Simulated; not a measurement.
# Au4Sb2P4, PBEsol: a self-consistent calculation at fixed positions

Program: an electronic-structure code (development build), plane waves with its own PAW datasets. The cell is a known structure type with other elements put in, at an estimated volume. It was generated, and needn't be a real material.

## Input

Lengths are in Å, energies in eV and positions fractional. Keys for the starting density, mixing and convergence are left out.

```yaml
crystal:
  lattice:
    - [3.190135, 0.0, 0.0]
    - [1.595067, -5.604471, 0.0]
    - [0.0, 0.0, -11.05803]
  atoms:
    - { symbol: Au, position: [0.22403, 0.55194, 0.75] }
    - { symbol: Au, position: [0.77597, 0.44806, 0.25] }
    - { symbol: Au, position: [0.0, 0.0, 0.0] }
    - { symbol: Au, position: [0.0, 0.0, 0.5] }
    - { symbol: Sb, position: [0.47665, 0.0467, 0.75] }
    - { symbol: Sb, position: [0.52335, 0.9533, 0.25] }
    - { symbol: P, position: [0.20138, 0.59724, 0.95605] }
    - { symbol: P, position: [0.79862, 0.40276, 0.45605] }
    - { symbol: P, position: [0.79862, 0.40276, 0.04395] }
    - { symbol: P, position: [0.20138, 0.59724, 0.54395] }
kpoints:
  mp_grid: { grid: [6, 3, 2], shift: [0.5, 0.0, 0.5] }
magnetization:
  spin_polarized: false
scf:
  occupations: { method: fermi_dirac, width: 0.0149 }
  lower_state_search: "off"
hamiltonian:
  pseudopotentials: { kind: paw }
  xc: pbesol
total_charge: -1
basis:
  ecutwfc: 420
```

## Result

- Free energy: -67792.5001 eV per cell, -6779.2500 eV per atom (its zero depends on the PAW datasets)
- Energy extrapolated to zero smearing: -67792.4986 eV per cell
- Valence electrons: 127
- k-points at the start of the run: 9
- Spin: not polarised

Electrons near each atom are the smooth valence density's integral over a sphere (radii in Å: Au 1.40, Sb 1.40, P 1.39). The spheres may overlap, only waves up to 11 Å⁻¹ are summed, and the values aren't ionic charges.

| Atom | Electrons |
|---|---|
| Au 1 | 18.12 |
| Au 2 | 18.12 |
| Au 3 | 18.07 |
| Au 4 | 18.07 |
| Sb 5 | 13.03 |
| Sb 6 | 13.03 |
| P 7 | 5.26 |
| P 8 | 5.26 |
| P 9 | 5.26 |
| P 10 | 5.26 |

Long-wave Fourier components of the smooth valence density, as its integral over the cell times exp(-iG·r), in electrons:

| h k l | d, Å | Re | Im |
|---|---|---|---|
| 0 1 0 | 5.604 | 13.7 | 0.00 |
| 0 0 2 | 5.529 | -12.6 | 0.00 |
| 0 1 1 | 4.999 | -5.26 | 0.00 |
| 0 1 -1 | 4.999 | 5.26 | 0.00 |
| 0 1 2 | 3.936 | 27.2 | 0.00 |
| 0 1 -2 | 3.936 | 27.2 | 0.00 |
| 0 1 3 | 3.080 | -0.53 | 0.00 |
| 0 1 -3 | 3.080 | 0.53 | 0.00 |
| 1 0 0 | 3.068 | 12.1 | 0.00 |
| 1 1 0 | 3.068 | 12.1 | 0.00 |
| 1 0 1 | 2.957 | 27.0 | 0.00 |
| 1 0 -1 | 2.957 | -27.0 | 0.00 |
| 1 1 1 | 2.957 | -27.0 | 0.00 |
| 1 1 -1 | 2.957 | 27.0 | 0.00 |

This state isn't known to be the ground state.
